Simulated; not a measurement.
# Y4F4Mg2, PBE: a self-consistent calculation at fixed positions

Program: an electronic-structure code (development build), plane waves with its own PAW datasets. The cell is a known structure type with other elements put in, then strained and with its atoms displaced. It was generated, and needn't be a real material.

## Input

Lengths are in Å, energies in eV and positions fractional. Keys for the starting density, mixing and convergence are left out.

```yaml
crystal:
  lattice:
    - [7.63625, 0.011876, -0.008857]
    - [0.011876, 7.474615, -0.056564]
    - [-0.004344, -0.027746, 3.719739]
  atoms:
    - { symbol: "Y", position: [0.177704, 0.682849, 0.514112] }
    - { symbol: "Y", position: [0.33328, 0.163032, 0.524054] }
    - { symbol: "Y", position: [0.866548, 0.32275, 0.502788] }
    - { symbol: "Y", position: [0.646286, 0.812626, 0.454697] }
    - { symbol: F, position: [0.368128, 0.900454, 0.945367] }
    - { symbol: F, position: [0.156418, 0.382791, 0.973849] }
    - { symbol: F, position: [0.633603, 0.117791, 0.95341] }
    - { symbol: F, position: [0.903843, 0.622919, 0.994766] }
    - { symbol: Mg, position: [0.983488, 0.027517, 0.065558] }
    - { symbol: Mg, position: [0.48708, 0.556713, 0.951583] }
kpoints:
  mp_grid: { grid: [3, 3, 5], shift: [0.0, 0.0, 0.5] }
magnetization:
  spin_polarized: false
scf:
  occupations: { method: fermi_dirac }
  lower_state_search: "off"
hamiltonian:
  pseudopotentials: { kind: paw }
  xc: pbe
basis:
  ecutwfc: 420
```

## Result

- Free energy: -22477.3056 eV per cell, -2247.7306 eV per atom (its zero depends on the PAW datasets)
- Energy extrapolated to zero smearing: -22477.1461 eV per cell
- Valence electrons: 92
- k-points at the start of the run: 23
- Spin: not polarised

Electrons near each atom are the smooth valence density's integral over a sphere (radii in Å: Y 1.40, F 0.96, Mg 1.40). The spheres may overlap, only waves up to 11 Å⁻¹ are summed, and the values aren't ionic charges.

| Atom | Electrons |
|---|---|
| Y 1 | 8.77 |
| Y 2 | 8.73 |
| Y 3 | 8.76 |
| Y 4 | 8.81 |
| F 5 | 6.64 |
| F 6 | 6.62 |
| F 7 | 6.61 |
| F 8 | 6.61 |
| Mg 9 | 8.97 |
| Mg 10 | 9.01 |

Long-wave Fourier components of the smooth valence density, as its integral over the cell times exp(-iG·r), in electrons:

| h k l | d, Å | Re | Im |
|---|---|---|---|
| 1 0 0 | 7.636 | 0.22 | -3.62 |
| 0 1 0 | 7.474 | 1.54 | 2.05 |
| 1 1 0 | 5.350 | -3.96 | -4.03 |
| 1 -1 0 | 5.333 | -4.72 | 7.47 |
| 2 0 0 | 3.818 | 4.42 | 3.59 |
| 0 2 0 | 3.737 | 0.54 | -9.14 |
| 0 0 1 | 3.719 | 12.3 | 3.99 |
| 2 1 0 | 3.404 | 3.74 | 3.25 |
| 2 -1 0 | 3.396 | -5.24 | -2.08 |
| 1 2 0 | 3.361 | 0.88 | 0.99 |
| 1 -2 0 | 3.353 | -0.94 | -3.41 |
| 0 1 -1 | 3.350 | -1.14 | 4.12 |
| 1 0 -1 | 3.347 | -3.67 | 6.44 |
| 1 0 1 | 3.341 | 3.87 | -5.73 |

This state isn't known to be the ground state.
